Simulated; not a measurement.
# Pt6Y2, a composed functional: a self-consistent calculation at fixed positions

Program: an electronic-structure code (development build), plane waves with its own PAW datasets. The cell is a known structure type with other elements put in, at an estimated volume, with no exact symmetry. It was generated, and needn't be a real material.

## Input

Lengths are in Å, energies in eV and positions fractional. Keys for the starting density, mixing and convergence are left out.

```yaml
crystal:
  lattice:
    - [3.03116503, 4.87421397, 0.00059071]
    - [3.07757891, -4.90430737, -0.11516296]
    - [0.07867452, -0.05153761, -4.13636892]
  atoms:
    - { symbol: Pt, position: [0.831721, 0.183952, 0.772351] }
    - { symbol: Pt, position: [0.150635, 0.805176, 0.292619] }
    - { symbol: "Y", position: [0.333676, 0.610583, 0.766998] }
    - { symbol: "Y", position: [0.6258, 0.358262, 0.227412] }
    - { symbol: Pt, position: [0.295053, 0.134419, 0.769117] }
    - { symbol: Pt, position: [0.68022, 0.8753, 0.226533] }
    - { symbol: Pt, position: [0.129183, 0.313945, 0.247854] }
    - { symbol: Pt, position: [0.878472, 0.693017, 0.745069] }
kpoints:
  mp_grid: { grid: [4, 4, 4], shift: [0.0, 0.0, 0.5] }
magnetization:
  spin_polarized: false
scf:
  occupations: { method: gaussian, width: 0.0157 }
  lower_state_search: "off"
hamiltonian:
  pseudopotentials: { kind: paw }
  xc: { exchange: r2scan, correlation: pbe }
basis:
  ecutwfc: 500
```

## Result

- Free energy: -82931.3813 eV per cell, -10366.4227 eV per atom (its zero depends on the PAW datasets)
- Energy extrapolated to zero smearing: -82931.3810 eV per cell
- Valence electrons: 130
- k-points at the start of the run: 32
- Spin: not polarised

Electrons near each atom are the smooth valence density's integral over a sphere (radii in Å: Pt 1.40, Y 1.40). The spheres may overlap, only waves up to 11 Å⁻¹ are summed, and the values aren't ionic charges.

| Atom | Electrons |
|---|---|
| Pt 1 | 17.45 |
| Pt 2 | 17.47 |
| Y 3 | 9.47 |
| Y 4 | 9.37 |
| Pt 5 | 17.41 |
| Pt 6 | 17.35 |
| Pt 7 | 17.52 |
| Pt 8 | 17.51 |

Long-wave Fourier components of the smooth valence density, as its integral over the cell times exp(-iG·r), in electrons:

| h k l | d, Å | Re | Im |
|---|---|---|---|
| 0 1 0 | 5.199 | 9.03 | -1.14 |
| 1 0 0 | 5.158 | 16.8 | -1.72 |
| 1 -1 0 | 4.888 | 5.09 | 0.95 |
| 0 0 1 | 4.133 | 3.51 | 0.44 |
| 0 1 1 | 3.308 | 9.20 | -5.09 |
| 1 0 1 | 3.256 | -8.37 | 6.16 |
| 1 0 -1 | 3.196 | 2.06 | 1.52 |
| 1 -1 -1 | 3.194 | -10.3 | 3.22 |
| 0 1 -1 | 3.167 | -7.37 | -4.87 |
| 1 -1 1 | 3.119 | 13.7 | 5.68 |
| 1 1 0 | 3.053 | -8.76 | 4.37 |
| 1 -2 0 | 2.886 | -13.4 | 2.09 |
| 2 -1 0 | 2.864 | -13.1 | -4.60 |
| 0 2 0 | 2.600 | -28.4 | -0.27 |

This state isn't known to be the ground state.
